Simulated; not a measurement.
# CsBr6Bi, PBE: a self-consistent calculation at fixed positions

Program: an electronic-structure code (development build), plane waves with its own PAW datasets. The cell is a known structure type with other elements put in, at an estimated volume. It was generated, and needn't be a real material.

## Input

Lengths are in Å, energies in eV and positions fractional. Keys for the starting density, mixing and convergence are left out.

```yaml
crystal:
  lattice:
    - [4.927001, 2.844601, 3.427155]
    - [-4.927001, 2.844601, 3.427155]
    - [0.0, -5.689214, 3.427155]
  atoms:
    - { symbol: Cs, position: [0.5, 0.5, 0.5] }
    - { symbol: Br, position: [0.716, 0.789, 0.103] }
    - { symbol: Br, position: [0.103, 0.716, 0.789] }
    - { symbol: Br, position: [0.789, 0.103, 0.716] }
    - { symbol: Br, position: [0.284, 0.211, 0.897] }
    - { symbol: Br, position: [0.897, 0.284, 0.211] }
    - { symbol: Br, position: [0.211, 0.897, 0.284] }
    - { symbol: Bi, position: [0.0, 0.0, 0.0] }
kpoints:
  mp_grid: { grid: [3, 3, 3], shift: [0.5, 0.5, 0.5] }
magnetization:
  spin_polarized: false
scf:
  occupations: { method: fermi_dirac }
  lower_state_search: "off"
hamiltonian:
  pseudopotentials: { kind: paw }
  xc: pbe
basis:
  ecutwfc: 420
```

## Result

- Free energy: -34769.0165 eV per cell, -4346.1271 eV per atom (its zero depends on the PAW datasets)
- Energy extrapolated to zero smearing: -34769.0158 eV per cell
- Valence electrons: 66
- k-points at the start of the run: 6
- Spin: not polarised

Electrons near each atom are the smooth valence density's integral over a sphere (radii in Å: Cs 1.40, Br 1.40, Bi 1.40). The spheres may overlap, only waves up to 11 Å⁻¹ are summed, and the values aren't ionic charges.

| Atom | Electrons |
|---|---|
| Cs 1 | 6.67 |
| Br 2 | 6.19 |
| Br 3 | 6.19 |
| Br 4 | 6.19 |
| Br 5 | 6.19 |
| Br 6 | 6.19 |
| Br 7 | 6.19 |
| Bi 8 | 13.30 |

Long-wave Fourier components of the smooth valence density, as its integral over the cell times exp(-iG·r), in electrons:

| h k l | d, Å | Re | Im |
|---|---|---|---|
| 1 0 0 | 6.566 | 15.6 | 0.00 |
| 0 0 1 | 6.566 | 15.6 | 0.00 |
| 0 1 0 | 6.566 | 15.6 | 0.00 |
| 1 -1 0 | 4.927 | 14.2 | 0.00 |
| 1 0 -1 | 4.927 | 14.2 | 0.00 |
| 0 1 -1 | 4.927 | 14.2 | 0.00 |
| 1 1 0 | 4.404 | 17.4 | 0.00 |
| 0 1 1 | 4.404 | 17.4 | 0.00 |
| 1 0 1 | 4.404 | 17.4 | 0.00 |
| 1 1 -1 | 3.941 | 10.2 | 0.00 |
| 1 -1 1 | 3.941 | 10.2 | 0.00 |
| 1 -1 -1 | 3.941 | 10.2 | 0.00 |
| 1 1 1 | 3.427 | -11.5 | 0.00 |
| 2 0 0 | 3.283 | 1.89 | 0.00 |

This state isn't known to be the ground state.
